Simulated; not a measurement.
# K2Zn2Sb2, HSE06: a self-consistent calculation at fixed positions

Program: an electronic-structure code (development build), plane waves with its own PAW datasets. The cell is strained, with displaced atoms. It was generated, and needn't be a real material.

## Input

Lengths are in Å, energies in eV and positions fractional. Keys for the starting density, mixing and convergence are left out.

```yaml
crystal:
  lattice:
    - [4.810338, -0.101233, -0.152294]
    - [-2.492839, 3.907644, 0.024914]
    - [-0.352221, -0.136822, 10.397942]
  atoms:
    - { symbol: K, position: [0.986297, 0.995991, 0.002048] }
    - { symbol: K, position: [0.012724, 0.019842, 0.518365] }
    - { symbol: Zn, position: [0.341047, 0.706487, 0.739883] }
    - { symbol: Zn, position: [0.643412, 0.345044, 0.265455] }
    - { symbol: Sb, position: [0.373445, 0.673209, 0.250366] }
    - { symbol: Sb, position: [0.682164, 0.344525, 0.745038] }
kpoints:
  mp_grid: { grid: [3, 3, 1], shift: [0, 0, 0] }
magnetization:
  spin_polarized: false
scf:
  occupations: { method: fermi_dirac }
hamiltonian:
  pseudopotentials: { kind: paw }
  xc: hse06
basis:
  ecutwfc: 420
```

## Result

The hybrid ran on the mesh above. Its free energy and density were then corrected to a 5×5×2 mesh, by adding the change that a PBE run showed between the two meshes.

- Free energy: -22695.0264 eV per cell, -3782.5044 eV per atom (its zero depends on the PAW datasets)
- Valence electrons: 72
- k-points at the start of the run: 5
- Spin: not polarised

Electrons near each atom are the smooth valence density's integral over a sphere (radii in Å: K 1.40, Zn 1.40, Sb 1.40). The spheres may overlap, only waves up to 11 Å⁻¹ are summed, and the values aren't ionic charges.

| Atom | Electrons |
|---|---|
| K 1 | 7.82 |
| K 2 | 7.84 |
| Zn 3 | 11.19 |
| Zn 4 | 11.15 |
| Sb 5 | 13.21 |
| Sb 6 | 13.22 |

Long-wave Fourier components of the smooth valence density, as the integral over the cell of the density times exp(-iG·r), in electrons:

| h k l | d, Å | Re | Im |
|---|---|---|---|
| 0 0 1 | 10.379 | -2.29 | 0.83 |
| 0 0 2 | 5.189 | -31.4 | -1.83 |
| 1 -1 0 | 4.159 | -6.03 | -0.16 |
| 1 0 0 | 3.994 | -11.0 | 1.68 |
| 1 -1 -1 | 3.917 | -2.56 | 5.96 |
| 0 1 0 | 3.853 | -6.70 | 1.27 |
| 1 0 -1 | 3.818 | 3.12 | -3.89 |
| 1 -1 1 | 3.805 | 4.12 | -4.31 |
| 0 1 -1 | 3.646 | -0.43 | -1.00 |
| 1 0 1 | 3.643 | -0.70 | 4.75 |
| 0 1 1 | 3.579 | 2.16 | 3.57 |
| 0 0 3 | 3.459 | 5.65 | 1.53 |
| 1 -1 -2 | 3.314 | 25.2 | 2.16 |
| 1 0 -2 | 3.278 | 33.2 | 0.34 |

This state isn't known to be the ground state.
